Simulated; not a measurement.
# LaFeGe3, PBE +U with spin-orbit coupling: a self-consistent calculation at fixed positions

Program: an electronic-structure code (development build), plane waves with its own PAW datasets. The cell is strained, with displaced atoms. It was generated, and needn't be a real material.

## Input

Lengths are in Å, energies in eV and positions fractional. Keys for the starting density, mixing and convergence are left out.

```yaml
crystal:
  lattice:
    - [-0.033271, 4.331954, -0.042697]
    - [4.366425, -0.033271, -0.018847]
    - [2.188102, 2.198105, -4.932146]
  atoms:
    - { symbol: La, position: [0.999885, 0.977348, 0.00579] }
    - { symbol: Fe, position: [0.654041, 0.703827, 0.651059], spin: 4, spin_axis: [0.37556, 0.37727, -0.84653] }
    - { symbol: Ge, position: [0.458613, 0.434386, 0.116435] }
    - { symbol: Ge, position: [0.731084, 0.246836, 0.483826] }
    - { symbol: Ge, position: [0.237918, 0.769184, 0.468692] }
kpoints:
  mp_grid: { grid: [5, 5, 4], shift: [0.5, 0.5, 0.0] }
magnetization:
  noncollinear: true
  spin_orbit: true
scf:
  occupations: { method: fermi_dirac }
hamiltonian:
  pseudopotentials: { kind: paw_fr }
  xc: pbe
  hubbard:
    projectors: all-electron-ortho-atomic
    sites: [{ species: Fe, l: d, u_eff: 6.21 }]
basis:
  ecutwfc: 420
```

## Result

- Free energy: -23619.0952 eV per cell, -4723.8190 eV per atom (its zero depends on the PAW datasets)
- Energy extrapolated to zero smearing: -23619.0694 eV per cell
- Valence electrons: 69
- k-points at the start of the run: 100
- Spin: spinor wavefunctions
- Total spin moment of the cell: about (1.4, 1.3, -1.1) μB

Electrons near each atom are the smooth valence density's integral over a sphere (radii in Å: La 1.40, Fe 1.40, Ge 1.40). The spheres may overlap, only waves up to 11 Å⁻¹ are summed, and the values aren't ionic charges. The spin moments are the program's own, under a smooth weight round each atom that overlaps its neighbours', so an atom can show some of a neighbour's spin and they needn't add up to the total.

| Atom | Electrons | Spin moment (x, y, z), μB |
|---|---|---|
| La 1 | 8.34 | -0.05, -0.05, 0.04 |
| Fe 2 | 16.10 | 1.62, 1.43, -1.25 |
| Ge 3 | 13.11 | -0.03, -0.02, 0.02 |
| Ge 4 | 13.21 | 0.00, 0.00, 0.00 |
| Ge 5 | 13.13 | 0.00, 0.00, 0.00 |

Eigenvalues of the Hubbard occupation matrices (spin and orbital together):

- Fe 2 3d: 0.09 0.12 0.12 0.79 0.87 0.91 0.93 0.96 0.96 0.97

Long-wave Fourier components of the smooth valence density, as its integral over the cell times exp(-iG·r), in electrons:

| h k l | d, Å | Re | Im |
|---|---|---|---|
| 0 0 1 | 4.901 | -15.5 | -0.51 |
| 0 1 1 | 4.001 | -13.2 | -6.30 |
| 1 0 1 | 3.991 | -8.94 | -7.66 |
| 0 1 0 | 3.975 | -6.48 | 8.89 |
| 1 0 0 | 3.933 | -12.7 | 7.86 |
| 1 -1 0 | 3.099 | 5.51 | -1.41 |
| 1 1 1 | 3.051 | 6.19 | -4.62 |
| 1 0 2 | 2.634 | 11.2 | 11.5 |
| 1 -1 1 | 2.628 | 17.2 | 3.99 |
| 0 1 2 | 2.627 | 8.73 | 7.44 |
| 1 1 2 | 2.614 | 20.3 | 8.80 |
| 1 -1 -1 | 2.610 | 25.0 | -5.49 |
| 0 1 -1 | 2.605 | 7.09 | -10.6 |
| 1 0 -1 | 2.584 | 9.73 | -7.52 |

This state isn't known to be the ground state.
